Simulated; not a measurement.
# NdTl3, a composed functional: a self-consistent calculation at fixed positions

Program: an electronic-structure code (development build), plane waves with its own PAW datasets. The cell matches entry 1523452 of the Crystallography Open Database, at 1.019 times its volume per atom.

## Input

Lengths are in Å, energies in eV and positions fractional. Keys for the starting density, mixing and convergence are left out.

```yaml
crystal:
  lattice:
    - [4.76695908, 0.0, 0.0]
    - [0.0, 4.76695908, 0.0]
    - [0.0, 0.0, 4.76695908]
  atoms:
    - { symbol: Nd, position: [0.0, 0.0, 0.0] }
    - { symbol: Tl, position: [0.0, 0.5, 0.5] }
    - { symbol: Tl, position: [0.5, 0.0, 0.5] }
    - { symbol: Tl, position: [0.5, 0.5, 0.0] }
kpoints:
  mp_grid: { grid: [4, 4, 4], shift: [0.5, 0.5, 0.5] }
magnetization:
  spin_polarized: false
scf:
  occupations: { method: fermi_dirac }
  lower_state_search: standard
hamiltonian:
  pseudopotentials: { kind: paw }
  xc: { exchange: r2scan, correlation: pbesol }
basis:
  ecutwfc: 500
```

## Result

- Free energy: -41773.2771 eV per cell, -10443.3193 eV per atom (its zero depends on the PAW datasets)
- Energy extrapolated to zero smearing: -41773.0913 eV per cell
- Valence electrons: 53
- k-points at the start of the run: 32 (the crystal's symmetry wasn't imposed)
- Spin: not polarised

Electrons near each atom are the smooth valence density's integral over a sphere (radii in Å: Nd 1.40, Tl 1.40). The spheres may overlap, only waves up to 11 Å⁻¹ are summed, and the values aren't ionic charges.

| Atom | Electrons |
|---|---|
| Nd 1 | 11.54 |
| Tl 2 | 11.35 |
| Tl 3 | 11.35 |
| Tl 4 | 11.35 |

Long-wave Fourier components of the smooth valence density, as its integral over the cell times exp(-iG·r), in electrons:

| h k l | d, Å | Re | Im |
|---|---|---|---|
| 0 0 1 | 4.767 | 0.08 | 0.00 |
| 0 1 0 | 4.767 | 0.08 | 0.00 |
| 1 0 0 | 4.767 | 0.08 | 0.00 |
| 0 1 1 | 3.371 | -0.40 | 0.00 |
| 0 1 -1 | 3.371 | -0.40 | 0.00 |
| 1 0 1 | 3.371 | -0.40 | 0.00 |
| 1 0 -1 | 3.371 | -0.40 | 0.00 |
| 1 1 0 | 3.371 | -0.40 | 0.00 |
| 1 -1 0 | 3.371 | -0.40 | 0.00 |
| 1 1 1 | 2.752 | 24.6 | 0.00 |
| 1 1 -1 | 2.752 | 24.6 | 0.00 |
| 1 -1 1 | 2.752 | 24.6 | 0.00 |
| 1 -1 -1 | 2.752 | 24.6 | 0.00 |
| 0 0 2 | 2.384 | 20.1 | 0.00 |

This state isn't known to be the ground state.
